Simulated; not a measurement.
# YbCu4Ga8, PBE: a self-consistent calculation at fixed positions

Program: an electronic-structure code (development build), plane waves with its own PAW datasets. The cell is strained, with displaced atoms. It was generated, and needn't be a real material.

## Input

Lengths are in Å, energies in eV and positions fractional. Keys for the starting density, mixing and convergence are left out.

```yaml
crystal:
  lattice:
    - [0.015089, -0.059451, 5.255257]
    - [4.431659, -4.505452, 2.690195]
    - [4.245014, 4.333896, -2.664864]
  atoms:
    - { symbol: Yb, position: [0.996391, 0.998755, 0.008759] }
    - { symbol: Cu, position: [0.497579, 0.004496, 0.482958] }
    - { symbol: Cu, position: [0.478846, 0.509007, 0.997955] }
    - { symbol: Cu, position: [0.998675, 0.986054, 0.506802] }
    - { symbol: Cu, position: [0.988028, 0.494143, 0.967262] }
    - { symbol: Ga, position: [0.008191, 0.347773, 0.346877] }
    - { symbol: Ga, position: [0.323557, 0.656684, 0.31648] }
    - { symbol: Ga, position: [0.014116, 0.640389, 0.662234] }
    - { symbol: Ga, position: [0.659564, 0.341829, 0.661362] }
    - { symbol: Ga, position: [0.482408, 0.799, 0.760647] }
    - { symbol: Ga, position: [0.302222, 0.215805, 0.767582] }
    - { symbol: Ga, position: [0.523295, 0.197269, 0.221587] }
    - { symbol: Ga, position: [0.729398, 0.784532, 0.211329] }
kpoints:
  mp_grid: { grid: [4, 3, 3], shift: [0.5, 0.0, 0.0] }
magnetization:
  spin_polarized: false
scf:
  occupations: { method: fermi_dirac }
  lower_state_search: "off"
hamiltonian:
  pseudopotentials: { kind: paw }
  xc: pbe
basis:
  ecutwfc: 420
```

## Result

- Free energy: -70561.9388 eV per cell, -5427.8414 eV per atom (its zero depends on the PAW datasets)
- Energy extrapolated to zero smearing: -70561.8677 eV per cell
- Valence electrons: 204
- k-points at the start of the run: 18
- Spin: not polarised

Electrons near each atom are the smooth valence density's integral over a sphere (radii in Å: Yb 1.40, Cu 1.40, Ga 1.40). The spheres may overlap, only waves up to 11 Å⁻¹ are summed, and the values aren't ionic charges.

| Atom | Electrons |
|---|---|
| Yb 1 | 22.10 |
| Cu 2 | 18.81 |
| Cu 3 | 18.75 |
| Cu 4 | 18.80 |
| Cu 5 | 18.75 |
| Ga 6 | 12.02 |
| Ga 7 | 12.08 |
| Ga 8 | 12.09 |
| Ga 9 | 12.08 |
| Ga 10 | 12.21 |
| Ga 11 | 12.29 |
| Ga 12 | 12.19 |
| Ga 13 | 12.24 |

Long-wave Fourier components of the smooth valence density, as its integral over the cell times exp(-iG·r), in electrons:

| h k l | d, Å | Re | Im |
|---|---|---|---|
| 0 1 0 | 6.292 | 6.83 | 1.07 |
| 0 0 1 | 6.050 | 4.40 | 1.55 |
| 1 1 -1 | 4.553 | 5.03 | 2.00 |
| 1 1 0 | 4.504 | 2.90 | 5.69 |
| 1 0 -1 | 4.484 | 2.43 | -0.92 |
| 1 0 0 | 4.464 | 4.49 | -1.83 |
| 0 1 -1 | 4.387 | -33.9 | 7.76 |
| 0 1 1 | 4.336 | -30.0 | -4.63 |
| 1 2 -1 | 3.207 | 7.16 | -7.87 |
| 1 2 0 | 3.179 | 12.5 | 5.70 |
| 0 2 0 | 3.146 | 31.8 | 0.68 |
| 1 -1 0 | 3.137 | 5.19 | 0.07 |
| 1 -1 -1 | 3.135 | 11.0 | 6.06 |
| 1 1 -2 | 3.134 | 14.8 | 10.2 |

This state isn't known to be the ground state.
